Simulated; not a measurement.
# Cu2Se2, PBE0: a self-consistent calculation at fixed positions

Program: an electronic-structure code (development build), plane waves with its own PAW datasets. The cell is a known structure type with other elements put in, at an estimated volume. It was generated, and needn't be a real material.

## Input

Lengths are in Å, energies in eV and positions fractional. Keys for the starting density, mixing and convergence are left out.

```yaml
crystal:
  lattice:
    - [3.739396, 0.0, 0.0]
    - [-1.869698, 3.238415, 0.0]
    - [0.0, 0.0, 6.109508]
  atoms:
    - { symbol: Cu, position: [0.0, 0.0, 0.0], spin: 0.7 }
    - { symbol: Cu, position: [0.0, 0.0, 0.5], spin: 0.7 }
    - { symbol: Se, position: [0.33333, 0.66667, 0.25] }
    - { symbol: Se, position: [0.66666, 0.33333, 0.75] }
  symmetry: { detect: false, time_reversal: true }
kpoints:
  mp_grid: { grid: [3, 3, 2], shift: [0, 0, 0] }
magnetization:
  spin_polarized: true
scf:
  occupations: { method: fermi_dirac }
hamiltonian:
  pseudopotentials: { kind: paw }
  xc: pbe0
basis:
  ecutwfc: 420
```

## Result

The hybrid ran on the mesh above. Its free energy and density were then corrected to a 6×6×3 mesh, by adding the change that a PBE run showed between the two meshes.

- Free energy: -24189.3277 eV per cell, -6047.3319 eV per atom (its zero depends on the PAW datasets)
- Valence electrons: 70
- k-points at the start of the run: 10
- Spin: collinear
- Total spin moment of the cell: about 0.2 μB

Electrons near each atom are the smooth valence density's integral over a sphere (radii in Å: Cu 1.40, Se 1.40). The spheres may overlap, only waves up to 11 Å⁻¹ are summed, and the values aren't ionic charges. The spin moments are the program's own, from other spheres that don't overlap.

| Atom | Electrons | Spin moment, μB |
|---|---|---|
| Cu 1 | 18.46 | 0.04 |
| Cu 2 | 18.46 | 0.04 |
| Se 3 | 15.01 | 0.05 |
| Se 4 | 15.01 | 0.05 |

Long-wave Fourier components of the smooth valence density, as its integral over the cell times exp(-iG·r), in electrons:

| h k l | d, Å | Re | Im |
|---|---|---|---|
| 0 1 0 | 3.238 | 18.7 | 0.00 |
| 1 0 0 | 3.238 | 18.7 | 0.00 |
| 1 -1 0 | 3.238 | 18.7 | 0.00 |
| 0 0 2 | 3.055 | 7.46 | 0.00 |
| 0 1 1 | 2.861 | 18.2 | 0.00 |
| 0 1 -1 | 2.861 | -18.2 | 0.00 |
| 1 0 1 | 2.861 | -18.2 | 0.00 |
| 1 0 -1 | 2.861 | 18.2 | 0.00 |
| 1 -1 1 | 2.861 | 18.2 | 0.00 |
| 1 -1 -1 | 2.861 | -18.2 | 0.00 |
| 0 1 2 | 2.222 | 33.3 | 0.00 |
| 0 1 -2 | 2.222 | 33.3 | 0.00 |
| 1 0 2 | 2.222 | 33.3 | 0.00 |
| 1 0 -2 | 2.222 | 33.3 | 0.00 |

This state isn't known to be the ground state.
